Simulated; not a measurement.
# F4B4, r2SCAN: a self-consistent calculation at fixed positions

Program: an electronic-structure code (development build), plane waves with its own PAW datasets. The cell is a known structure type with other elements put in, then strained and with its atoms displaced. It was generated, and needn't be a real material.

## Input

Lengths are in Å, energies in eV and positions fractional. Keys for the starting density, mixing and convergence are left out.

```yaml
crystal:
  lattice:
    - [3.988442, 0.002268, 0.017866]
    - [0.002668, 4.670018, -0.064118]
    - [0.01789, -0.054588, 3.922713]
  atoms:
    - { symbol: F, position: [0.222243, 0.852078, 0.664593] }
    - { symbol: F, position: [0.759609, 0.85761, 0.303626] }
    - { symbol: B, position: [0.226709, 0.519495, 0.720064] }
    - { symbol: B, position: [0.731981, 0.524795, 0.255111] }
    - { symbol: B, position: [0.200882, 0.99217, 0.272074] }
    - { symbol: B, position: [0.694829, 0.967377, 0.775871] }
    - { symbol: F, position: [0.253969, 0.526616, 0.192728] }
    - { symbol: F, position: [0.79654, 0.508416, 0.796869] }
kpoints:
  mp_grid: { grid: [5, 4, 5], shift: [0.0, 0.5, 0.0] }
magnetization:
  spin_polarized: false
scf:
  occupations: { method: methfessel_paxton, width: 0.0126 }
  lower_state_search: "off"
hamiltonian:
  pseudopotentials: { kind: paw }
  xc: r2scan
basis:
  ecutwfc: 500
```

## Result

- Free energy: -3846.1490 eV per cell, -480.7686 eV per atom (its zero depends on the PAW datasets)
- Energy extrapolated to zero smearing: -3846.1490 eV per cell
- Valence electrons: 40
- k-points at the start of the run: 50
- Spin: not polarised

Electrons near each atom are the smooth valence density's integral over a sphere (radii in Å: F 0.96, B 1.15). The spheres may overlap, only waves up to 11 Å⁻¹ are summed, and the values aren't ionic charges.

| Atom | Electrons |
|---|---|
| F 1 | 6.84 |
| F 2 | 6.82 |
| B 3 | 2.75 |
| B 4 | 2.69 |
| B 5 | 2.32 |
| B 6 | 2.11 |
| F 7 | 6.74 |
| F 8 | 6.75 |

Long-wave Fourier components of the smooth valence density, as its integral over the cell times exp(-iG·r), in electrons:

| h k l | d, Å | Re | Im |
|---|---|---|---|
| 0 1 0 | 4.669 | -4.83 | 11.7 |
| 1 0 0 | 3.988 | 2.86 | -0.23 |
| 0 0 1 | 3.921 | -1.44 | -0.48 |
| 0 1 -1 | 3.045 | -6.21 | -2.49 |
| 1 1 0 | 3.034 | -0.24 | 1.31 |
| 1 -1 0 | 3.030 | -1.15 | -0.74 |
| 0 1 1 | 2.963 | -4.84 | -3.63 |
| 1 0 1 | 2.809 | -0.50 | 2.46 |
| 1 0 -1 | 2.784 | 0.00 | -0.77 |
| 1 -1 1 | 2.427 | 11.1 | -5.91 |
| 1 1 -1 | 2.413 | -11.7 | -3.50 |
| 1 1 1 | 2.387 | 9.20 | 4.27 |
| 1 -1 -1 | 2.370 | -11.6 | 8.17 |
| 0 2 0 | 2.334 | 9.06 | 7.16 |

This state isn't known to be the ground state.
